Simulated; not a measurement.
# Cd2Au2S4Cu2, PBE +U: a self-consistent calculation at fixed positions

Program: an electronic-structure code (development build), plane waves with its own PAW datasets. The cell is a known structure type with other elements put in, then strained and with its atoms displaced. It was generated, and needn't be a real material.

## Input

Lengths are in Å, energies in eV and positions fractional. Keys for the starting density, mixing and convergence are left out.

```yaml
crystal:
  lattice:
    - [5.897571, 0.083954, 0.105174]
    - [2.859167, -6.389071, 0.183672]
    - [-0.096444, 0.112608, -5.347526]
  atoms:
    - { symbol: Cd, position: [0.774339, 0.958546, 0.468338] }
    - { symbol: Cd, position: [0.276537, 0.995835, 0.472688] }
    - { symbol: Au, position: [0.508813, 0.980832, 0.007461] }
    - { symbol: Au, position: [0.002261, 0.004282, 0.993861] }
    - { symbol: S, position: [0.635105, 0.780916, 0.699623] }
    - { symbol: S, position: [0.896344, 0.203355, 0.698578] }
    - { symbol: S, position: [0.422637, 0.205573, 0.299742] }
    - { symbol: S, position: [0.106262, 0.753004, 0.266059] }
    - { symbol: Cu, position: [0.200829, 0.505277, 0.746717] }
    - { symbol: Cu, position: [0.748457, 0.495392, 0.231705] }
kpoints:
  mp_grid: { grid: [4, 3, 4], shift: [0.5, 0.0, 0.0] }
magnetization:
  spin_polarized: true
scf:
  occupations: { method: fermi_dirac, width: 0.0196 }
hamiltonian:
  pseudopotentials: { kind: paw }
  xc: pbe
  hubbard:
    projectors: all-electron-ortho-atomic
    sites: [{ species: Cu, l: d, u_eff: 2.8 }]
    double_counting: amf
basis:
  ecutwfc: 420
```

## Result

- Free energy: -59658.1823 eV per cell, -5965.8182 eV per atom (its zero depends on the PAW datasets)
- Energy extrapolated to zero smearing: -59658.1823 eV per cell
- Valence electrons: 140
- k-points at the start of the run: 24
- Spin: collinear, with every site's spin moment under 0.01 μB

Electrons near each atom are the smooth valence density's integral over a sphere (radii in Å: Cd 1.40, Au 1.40, S 1.32, Cu 1.40). The spheres may overlap, only waves up to 11 Å⁻¹ are summed, and the values aren't ionic charges.

| Atom | Electrons |
|---|---|
| Cd 1 | 19.56 |
| Cd 2 | 19.22 |
| Au 3 | 18.52 |
| Au 4 | 18.33 |
| S 5 | 5.99 |
| S 6 | 5.78 |
| S 7 | 5.95 |
| S 8 | 5.67 |
| Cu 9 | 17.81 |
| Cu 10 | 17.80 |

Long-wave Fourier components of the smooth valence density, as its integral over the cell times exp(-iG·r), in electrons:

| h k l | d, Å | Re | Im |
|---|---|---|---|
| 0 1 0 | 6.425 | 37.6 | 7.06 |
| 1 0 0 | 5.417 | 5.05 | 2.80 |
| 0 0 1 | 5.341 | -5.08 | -6.60 |
| 1 1 0 | 5.298 | -8.79 | -0.39 |
| 0 1 -1 | 4.195 | -4.44 | 2.94 |
| 0 1 1 | 4.025 | -4.15 | -7.61 |
| 1 1 -1 | 3.860 | 26.1 | -0.29 |
| 1 0 -1 | 3.834 | -22.1 | -4.95 |
| 1 0 1 | 3.773 | 23.4 | 8.75 |
| 1 1 1 | 3.670 | -17.1 | -6.50 |
| 1 -1 0 | 3.514 | -2.65 | 0.47 |
| 1 2 0 | 3.417 | -4.87 | -4.94 |
| 0 2 0 | 3.212 | 69.8 | 7.88 |
| 1 2 -1 | 2.953 | -30.8 | -6.83 |

This state isn't known to be the ground state.
